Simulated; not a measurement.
# ZnPtC6N6, r2SCAN: a self-consistent calculation at fixed positions

Program: an electronic-structure code (development build), plane waves with its own PAW datasets. The cell is strained, with displaced atoms. It was generated, and needn't be a real material.

## Input

Lengths are in Å, energies in eV and positions fractional. Keys for the starting density, mixing and convergence are left out.

```yaml
crystal:
  lattice:
    - [0.04184102, 5.38530475, 5.33344374]
    - [5.40924513, 0.01496863, 5.36031612]
    - [5.42925552, 5.43218752, -0.00504175]
  atoms:
    - { symbol: Zn, position: [0.50506305, 0.50118824, 0.49215858] }
    - { symbol: Pt, position: [0.00366694, 0.0134786, 0.98110805] }
    - { symbol: C, position: [0.19314438, 0.19110505, 0.7985427] }
    - { symbol: C, position: [0.79374677, 0.80981832, 0.20160258] }
    - { symbol: C, position: [0.76858912, 0.19833521, 0.2026207] }
    - { symbol: C, position: [0.20080658, 0.80809593, 0.81963201] }
    - { symbol: C, position: [0.17635657, 0.82197028, 0.19700944] }
    - { symbol: C, position: [0.82254332, 0.19506085, 0.80723389] }
    - { symbol: "N", position: [0.28462559, 0.28434464, 0.69313757] }
    - { symbol: "N", position: [0.69975237, 0.70887771, 0.30856779] }
    - { symbol: "N", position: [0.71082474, 0.31317034, 0.29152661] }
    - { symbol: "N", position: [0.29675144, 0.73130486, 0.68548797] }
    - { symbol: "N", position: [0.31707687, 0.71136431, 0.27818838] }
    - { symbol: "N", position: [0.69801332, 0.28760643, 0.70002203] }
kpoints:
  mp_grid: { grid: [3, 3, 3], shift: [0.5, 0.0, 0.0] }
magnetization:
  spin_polarized: false
scf:
  occupations: { method: fermi_dirac }
  lower_state_search: "off"
hamiltonian:
  pseudopotentials: { kind: paw }
  xc: r2scan
basis:
  ecutwfc: 500
```

## Result

- Free energy: -19672.1134 eV per cell, -1405.1510 eV per atom (its zero depends on the PAW datasets)
- Energy extrapolated to zero smearing: -19672.1134 eV per cell
- Valence electrons: 84
- k-points at the start of the run: 14
- Spin: not polarised

Electrons near each atom are the smooth valence density's integral over a sphere (radii in Å: Zn 1.40, Pt 1.40, C 1.06, N 1.02). The spheres may overlap, only waves up to 11 Å⁻¹ are summed, and the values aren't ionic charges.

| Atom | Electrons |
|---|---|
| Zn 1 | 11.14 |
| Pt 2 | 17.61 |
| C 3 | 5.44 |
| C 4 | 5.04 |
| C 5 | 4.55 |
| C 6 | 4.66 |
| C 7 | 4.38 |
| C 8 | 4.36 |
| N 9 | 5.77 |
| N 10 | 5.64 |
| N 11 | 5.33 |
| N 12 | 5.29 |
| N 13 | 5.17 |
| N 14 | 5.06 |

Long-wave Fourier components of the smooth valence density, as its integral over the cell times exp(-iG·r), in electrons:

| h k l | d, Å | Re | Im |
|---|---|---|---|
| 0 0 1 | 6.243 | 3.18 | 0.78 |
| 1 1 1 | 6.235 | 5.90 | 0.12 |
| 0 1 0 | 6.213 | 5.71 | -1.16 |
| 1 0 0 | 6.171 | 3.30 | 0.31 |
| 1 0 1 | 5.401 | 44.3 | 2.77 |
| 0 1 1 | 5.398 | 43.9 | 2.22 |
| 1 1 0 | 5.349 | 42.8 | -4.44 |
| 1 1 2 | 3.840 | 15.2 | 2.96 |
| 0 1 -1 | 3.812 | 13.2 | -4.06 |
| 1 2 1 | 3.808 | 13.8 | -0.54 |
| 1 -1 0 | 3.796 | 14.2 | -0.17 |
| 1 0 -1 | 3.792 | 13.2 | -4.02 |
| 2 1 1 | 3.789 | 14.4 | -1.55 |
| 1 0 2 | 3.268 | 1.46 | 2.01 |

This state isn't known to be the ground state.
